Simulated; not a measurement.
# Ba2Au4, r2SCAN: a self-consistent calculation at fixed positions

Program: an electronic-structure code (development build), plane waves with its own PAW datasets. The cell is a known structure type with other elements put in, at an estimated volume. It was generated, and needn't be a real material.

## Input

Lengths are in Å, energies in eV and positions fractional. Keys for the starting density, mixing and convergence are left out.

```yaml
crystal:
  lattice:
    - [-2.426622, 3.94187, 4.134732]
    - [4.853244, 0.0, 0.0]
    - [2.426622, 3.94187, -4.134732]
  atoms:
    - { symbol: Ba, position: [0.78875, 0.53875, 0.71125] }
    - { symbol: Ba, position: [0.21125, 0.46125, 0.28875] }
    - { symbol: Au, position: [0.61225, 0.16449, 0.28327] }
    - { symbol: Au, position: [0.21673, 0.16449, 0.88775] }
    - { symbol: Au, position: [0.38775, 0.83551, 0.71673] }
    - { symbol: Au, position: [0.78327, 0.83551, 0.11225] }
kpoints:
  mp_grid: { grid: [3, 4, 3], shift: [0.0, 0.5, 0.0] }
magnetization:
  spin_polarized: false
scf:
  occupations: { method: cold, width: 0.026 }
  lower_state_search: "off"
hamiltonian:
  pseudopotentials: { kind: paw }
  xc: r2scan
basis:
  ecutwfc: 500
```

## Result

- Free energy: -64587.7134 eV per cell, -10764.6189 eV per atom (its zero depends on the PAW datasets)
- Energy extrapolated to zero smearing: -64587.7131 eV per cell
- Valence electrons: 96
- k-points at the start of the run: 12
- Spin: not polarised

Electrons near each atom are the smooth valence density's integral over a sphere (radii in Å: Ba 1.40, Au 1.40). The spheres may overlap, only waves up to 11 Å⁻¹ are summed, and the values aren't ionic charges.

| Atom | Electrons |
|---|---|
| Ba 1 | 7.37 |
| Ba 2 | 7.37 |
| Au 3 | 17.89 |
| Au 4 | 17.89 |
| Au 5 | 17.89 |
| Au 6 | 17.89 |

Long-wave Fourier components of the smooth valence density, as the integral over the cell of the density times exp(-iG·r), in electrons:

| h k l | d, Å | Re | Im |
|---|---|---|---|
| 0 0 1 | 5.706 | 14.9 | 0.00 |
| 1 0 0 | 5.706 | -14.9 | 0.00 |
| 0 1 0 | 4.186 | 19.6 | 0.00 |
| 1 -1 -1 | 4.186 | 19.6 | 0.00 |
| 1 0 -1 | 4.135 | -18.4 | 0.00 |
| 1 0 1 | 3.942 | 35.1 | 0.00 |
| 0 1 -1 | 2.923 | 16.0 | 0.00 |
| 1 1 0 | 2.923 | -16.0 | 0.00 |
| 1 -1 -2 | 2.923 | 16.0 | 0.00 |
| 2 -1 -1 | 2.923 | -16.0 | 0.00 |
| 0 1 2 | 2.870 | 24.4 | 0.00 |
| 1 1 1 | 2.870 | 24.4 | 0.00 |
| 1 -1 1 | 2.870 | 24.4 | 0.00 |
| 2 -1 0 | 2.870 | 24.4 | 0.00 |

This state isn't known to be the ground state.
